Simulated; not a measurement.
# O8Mo2Cu2, PBE +U: a self-consistent calculation at fixed positions

Program: an electronic-structure code (development build), plane waves with its own PAW datasets. The cell is a known structure type with other elements put in, at an estimated volume. It was generated, and needn't be a real material.

## Input

Lengths are in Å, energies in eV and positions fractional. Keys for the starting density, mixing and convergence are left out.

```yaml
crystal:
  lattice:
    - [4.70682753, 0.0, 0.0]
    - [0.0, 5.73239626, 0.0]
    - [0.0, 0.0, 4.99076156]
  atoms:
    - { symbol: O, position: [0.254, 0.3757, 0.3939], spin: 0.0 }
    - { symbol: O, position: [0.746, 0.3757, 0.1061], spin: 0.0 }
    - { symbol: O, position: [0.746, 0.6243, 0.6061], spin: 0.0 }
    - { symbol: O, position: [0.254, 0.6243, 0.8939], spin: 0.0 }
    - { symbol: Mo, position: [0.0, 0.1773, 0.25], spin: 2.0 }
    - { symbol: Mo, position: [0.0, 0.8227, 0.75], spin: -2.0 }
    - { symbol: O, position: [0.2176, 0.108, 0.9321], spin: 0.0 }
    - { symbol: O, position: [0.7824, 0.108, 0.5679], spin: 0.0 }
    - { symbol: O, position: [0.7824, 0.892, 0.0679], spin: 0.0 }
    - { symbol: O, position: [0.2176, 0.892, 0.4321], spin: 0.0 }
    - { symbol: Cu, position: [0.5, 0.6712, 0.25], spin: 1.0 }
    - { symbol: Cu, position: [0.5, 0.3288, 0.75], spin: -1.0 }
kpoints:
  mp_grid: { grid: [4, 3, 4], shift: [0.5, 0.5, 0.0] }
magnetization:
  spin_polarized: true
scf:
  occupations: { method: fermi_dirac, width: 0.0298 }
hamiltonian:
  pseudopotentials: { kind: paw }
  xc: pbe
  hubbard:
    projectors: all-electron-ortho-atomic
    sites: [{ species: Cu, l: d, u_eff: 3.84 }]
basis:
  ecutwfc: 420
```

## Result

- Free energy: -27697.4611 eV per cell, -2308.1218 eV per atom (its zero depends on the PAW datasets)
- Energy extrapolated to zero smearing: -27697.4611 eV per cell
- Valence electrons: 114
- k-points at the start of the run: 16
- Spin: collinear
- Total spin moment of the cell: about 0.0 μB

Electrons near each atom are the smooth valence density's integral over a sphere (radii in Å: O 0.95, Mo 1.40, Cu 1.40). The spheres may overlap, only waves up to 11 Å⁻¹ are summed, and the values aren't ionic charges. The spin moments are the program's own, from other spheres that don't overlap.

| Atom | Electrons | Spin moment, μB |
|---|---|---|
| O 1 | 5.71 | 0.04 |
| O 2 | 5.71 | 0.04 |
| O 3 | 5.71 | -0.04 |
| O 4 | 5.71 | -0.04 |
| Mo 5 | 13.74 | 0.01 |
| Mo 6 | 13.74 | -0.01 |
| O 7 | 5.72 | -0.05 |
| O 8 | 5.72 | -0.05 |
| O 9 | 5.72 | 0.05 |
| O 10 | 5.72 | 0.05 |
| Cu 11 | 18.45 | 0.64 |
| Cu 12 | 18.45 | -0.64 |

Long-wave Fourier components of the smooth valence density, as its integral over the cell times exp(-iG·r), in electrons:

| h k l | d, Å | Re | Im |
|---|---|---|---|
| 0 1 0 | 5.732 | -4.87 | 0.00 |
| 1 0 0 | 4.707 | -8.71 | 0.00 |
| 0 1 1 | 3.764 | 7.81 | 0.00 |
| 0 1 -1 | 3.764 | -7.81 | 0.00 |
| 1 1 0 | 3.638 | 25.8 | 0.00 |
| 1 -1 0 | 3.638 | 25.8 | 0.00 |
| 1 1 1 | 2.940 | -37.2 | 0.00 |
| 1 1 -1 | 2.940 | 37.0 | 0.00 |
| 1 -1 1 | 2.940 | 37.2 | 0.00 |
| 1 -1 -1 | 2.940 | -37.0 | 0.00 |
| 0 2 0 | 2.866 | -20.5 | 0.00 |
| 0 0 2 | 2.495 | -24.6 | 0.00 |
| 0 2 1 | 2.486 | -15.8 | 0.00 |
| 0 2 -1 | 2.486 | 15.8 | 0.00 |

This state isn't known to be the ground state.
